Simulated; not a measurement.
# O8W2CdLi2, a composed functional: a self-consistent calculation at fixed positions

Program: an electronic-structure code (development build), plane waves with its own PAW datasets. The cell is a known structure type with other elements put in, at an estimated volume. It was generated, and needn't be a real material.

## Input

Lengths are in Å, energies in eV and positions fractional. Keys for the starting density, mixing and convergence are left out.

```yaml
crystal:
  lattice:
    - [5.179138, 0.0, 0.0]
    - [2.327666, 5.237875, 0.0]
    - [0.429365, 2.027662, 5.779511]
  atoms:
    - { symbol: O, position: [0.2779, 0.2686, 0.089] }
    - { symbol: O, position: [0.7221, 0.7314, 0.911] }
    - { symbol: W, position: [0.2732, 0.9619, 0.3385] }
    - { symbol: W, position: [0.7268, 0.0381, 0.6615] }
    - { symbol: Cd, position: [0.5, 0.5, 0.0] }
    - { symbol: O, position: [0.8479, 0.2218, 0.3494] }
    - { symbol: O, position: [0.1521, 0.7782, 0.6506] }
    - { symbol: Li, position: [0.943, 0.573, 0.236] }
    - { symbol: Li, position: [0.057, 0.427, 0.764] }
    - { symbol: O, position: [0.2377, 0.7505, 0.181] }
    - { symbol: O, position: [0.7623, 0.2495, 0.819] }
    - { symbol: O, position: [0.664, 0.7878, 0.4381] }
    - { symbol: O, position: [0.336, 0.2122, 0.5619] }
kpoints:
  mp_grid: { grid: [4, 4, 3], shift: [0.0, 0.0, 0.5] }
magnetization:
  spin_polarized: false
scf:
  occupations: { method: fermi_dirac, width: 0.0277 }
  lower_state_search: "off"
hamiltonian:
  pseudopotentials: { kind: paw }
  xc:
    exchange: { pbe: { weight: 1.0, kappa: 0.652, mu: 0.2231 } }
    correlation: pbesol
basis:
  ecutwfc: 420
```

## Result

- Free energy: -34021.8835 eV per cell, -2617.0680 eV per atom (its zero depends on the PAW datasets)
- Energy extrapolated to zero smearing: -34021.8835 eV per cell
- Valence electrons: 102
- k-points at the start of the run: 26
- Spin: not polarised

Electrons near each atom are the smooth valence density's integral over a sphere (radii in Å: O 0.95, W 1.40, Cd 1.40, Li 1.40). The spheres may overlap, only waves up to 11 Å⁻¹ are summed, and the values aren't ionic charges.

| Atom | Electrons |
|---|---|
| O 1 | 5.74 |
| O 2 | 5.74 |
| W 3 | 12.96 |
| W 4 | 12.96 |
| Cd 5 | 19.12 |
| O 6 | 5.69 |
| O 7 | 5.69 |
| Li 8 | 3.02 |
| Li 9 | 3.02 |
| O 10 | 5.72 |
| O 11 | 5.72 |
| O 12 | 5.67 |
| O 13 | 5.67 |

Long-wave Fourier components of the smooth valence density, as its integral over the cell times exp(-iG·r), in electrons:

| h k l | d, Å | Re | Im |
|---|---|---|---|
| 0 0 1 | 5.779 | 3.52 | 0.00 |
| 0 1 0 | 4.942 | 2.44 | 0.00 |
| 1 0 0 | 4.720 | -15.7 | 0.00 |
| 0 1 1 | 4.579 | -26.0 | 0.00 |
| 1 1 0 | 4.430 | 13.5 | 0.00 |
| 1 1 1 | 3.979 | -3.54 | 0.00 |
| 1 0 -1 | 3.797 | 4.39 | 0.00 |
| 1 0 1 | 3.529 | -29.7 | 0.00 |
| 0 1 -1 | 3.261 | -30.5 | 0.00 |
| 1 1 -1 | 3.184 | 26.9 | 0.00 |
| 0 1 2 | 2.958 | -17.3 | 0.00 |
| 0 0 2 | 2.890 | 5.09 | 0.00 |
| 1 -1 0 | 2.878 | 5.59 | 0.00 |
| 1 -1 -1 | 2.863 | 23.9 | 0.00 |

This state isn't known to be the ground state.
